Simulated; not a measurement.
# Tm2Si2, PBE +U: a self-consistent calculation at fixed positions

Program: an electronic-structure code (development build), plane waves with its own PAW datasets. The cell is a known structure type with other elements put in, then strained and with its atoms displaced. It was generated, and needn't be a real material.

## Input

Lengths are in Å, energies in eV and positions fractional. Keys for the starting density, mixing and convergence are left out.

```yaml
crystal:
  lattice:
    - [2.024492, 3.378099, -0.098417]
    - [-2.011703, 3.370715, -0.082354]
    - [-0.019412, -0.126125, 5.020181]
  atoms:
    - { symbol: Tm, position: [0.304807, 0.350014, 0.295469] }
    - { symbol: Tm, position: [0.674274, 0.665692, 0.716144] }
    - { symbol: Si, position: [0.039553, 0.979475, 0.972571] }
    - { symbol: Si, position: [0.014351, 0.989536, 0.515167] }
kpoints:
  mp_grid: { grid: [5, 5, 4], shift: [0.0, 0.5, 0.5] }
magnetization:
  spin_polarized: true
scf:
  occupations: { method: fermi_dirac, width: 0.111 }
hamiltonian:
  pseudopotentials: { kind: paw }
  xc: pbe
  hubbard:
    projectors: all-electron-ortho-atomic
    sites: [{ species: Tm, l: f, u_eff: 3.82 }]
basis:
  ecutwfc: 420
```

## Result

- Free energy: -27091.4092 eV per cell, -6772.8523 eV per atom (its zero depends on the PAW datasets)
- Energy extrapolated to zero smearing: -27091.3466 eV per cell
- Valence electrons: 54
- k-points at the start of the run: 50
- Spin: collinear
- Total spin moment of the cell: about 3.9 μB

Electrons near each atom are the smooth valence density's integral over a sphere (radii in Å: Tm 1.40, Si 1.40). The spheres may overlap, only waves up to 11 Å⁻¹ are summed, and the values aren't ionic charges. The spin moments are the program's own, from other spheres that don't overlap.

| Atom | Electrons | Spin moment, μB |
|---|---|---|
| Tm 1 | 21.24 | 1.87 |
| Tm 2 | 21.39 | 1.89 |
| Si 3 | 3.82 | 0.00 |
| Si 4 | 4.32 | 0.01 |

Long-wave Fourier components of the smooth valence density, as its integral over the cell times exp(-iG·r), in electrons:

| h k l | d, Å | Re | Im |
|---|---|---|---|
| 0 0 1 | 5.015 | -9.73 | 1.07 |
| 1 0 0 | 3.468 | -10.3 | -1.44 |
| 0 1 0 | 3.458 | -15.3 | 1.28 |
| 1 1 0 | 3.371 | -15.4 | -0.56 |
| 1 0 -1 | 2.898 | 29.9 | 2.61 |
| 0 1 -1 | 2.874 | 28.8 | -0.61 |
| 1 1 -1 | 2.867 | -20.5 | -1.46 |
| 0 1 1 | 2.821 | -20.3 | 2.05 |
| 1 0 1 | 2.809 | -23.7 | -0.56 |
| 1 1 1 | 2.733 | 27.7 | -0.38 |
| 0 0 2 | 2.507 | -23.1 | 1.88 |
| 1 0 -2 | 2.065 | -1.87 | -0.32 |
| 1 1 -2 | 2.064 | 20.9 | 1.81 |
| 0 1 -2 | 2.050 | 2.03 | 0.07 |

This state isn't known to be the ground state. An open f shell has many self-consistent states, and a run often ends in a higher one.
